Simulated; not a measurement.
# Ta4Te4Se4Sn, PBE: a self-consistent calculation at fixed positions

Program: an electronic-structure code (development build), plane waves with its own PAW datasets. The cell is a known structure type with other elements put in, at an estimated volume. It was generated, and needn't be a real material.

## Input

Lengths are in Å, energies in eV and positions fractional. Keys for the starting density, mixing and convergence are left out.

```yaml
crystal:
  lattice:
    - [0.0, 5.413563, 5.413563]
    - [5.413563, 0.0, 5.413563]
    - [5.413563, 5.413563, 0.0]
  atoms:
    - { symbol: Ta, position: [0.5985, 0.5985, 0.5985] }
    - { symbol: Ta, position: [0.2045, 0.5985, 0.5985] }
    - { symbol: Ta, position: [0.5985, 0.5985, 0.2045] }
    - { symbol: Ta, position: [0.5985, 0.2045, 0.5985] }
    - { symbol: Te, position: [0.86367, 0.86367, 0.86367] }
    - { symbol: Te, position: [0.40899, 0.86367, 0.86367] }
    - { symbol: Te, position: [0.86367, 0.86367, 0.40899] }
    - { symbol: Te, position: [0.86367, 0.40899, 0.86367] }
    - { symbol: Se, position: [0.36673, 0.36673, 0.36673] }
    - { symbol: Se, position: [0.89981, 0.36673, 0.36673] }
    - { symbol: Se, position: [0.36673, 0.36673, 0.89981] }
    - { symbol: Se, position: [0.36673, 0.89981, 0.36673] }
    - { symbol: Sn, position: [0.0, 0.0, 0.0] }
kpoints:
  mp_grid: { grid: [3, 3, 3], shift: [0.0, 0.0, 0.0] }
magnetization:
  spin_polarized: false
scf:
  occupations: { method: fermi_dirac, width: 0.034 }
  lower_state_search: "off"
hamiltonian:
  pseudopotentials: { kind: paw }
  xc: pbe
basis:
  ecutwfc: 420
```

## Result

- Free energy: -95554.6667 eV per cell, -7350.3590 eV per atom (its zero depends on the PAW datasets)
- Energy extrapolated to zero smearing: -95554.6446 eV per cell
- Valence electrons: 194
- k-points at the start of the run: 4
- Spin: not polarised

Electrons near each atom are the smooth valence density's integral over a sphere (radii in Å: Ta 1.40, Te 1.40, Se 1.40, Sn 1.40). The spheres may overlap, only waves up to 11 Å⁻¹ are summed, and the values aren't ionic charges.

| Atom | Electrons |
|---|---|
| Ta 1 | 11.28 |
| Ta 2 | 11.28 |
| Ta 3 | 11.28 |
| Ta 4 | 11.28 |
| Te 5 | 14.32 |
| Te 6 | 14.32 |
| Te 7 | 14.32 |
| Te 8 | 14.32 |
| Se 9 | 15.18 |
| Se 10 | 15.18 |
| Se 11 | 15.18 |
| Se 12 | 15.18 |
| Sn 13 | 12.66 |

Long-wave Fourier components of the smooth valence density, as its integral over the cell times exp(-iG·r), in electrons:

| h k l | d, Å | Re | Im |
|---|---|---|---|
| 0 0 1 | 6.251 | -13.4 | 8.64 |
| 0 1 0 | 6.251 | -13.4 | 8.64 |
| 1 0 0 | 6.251 | -13.4 | 8.64 |
| 1 1 1 | 6.251 | -13.4 | -8.64 |
| 0 1 1 | 5.414 | 11.6 | 0.00 |
| 1 0 1 | 5.414 | 11.6 | 0.00 |
| 1 1 0 | 5.414 | 11.6 | 0.00 |
| 0 1 -1 | 3.828 | 14.6 | 0.00 |
| 1 0 -1 | 3.828 | 14.6 | 0.00 |
| 1 1 2 | 3.828 | 14.6 | 0.00 |
| 1 2 1 | 3.828 | 14.6 | 0.00 |
| 1 -1 0 | 3.828 | 14.6 | 0.00 |
| 2 1 1 | 3.828 | 14.6 | 0.00 |
| 0 1 2 | 3.264 | 16.1 | 6.87 |

This state isn't known to be the ground state.
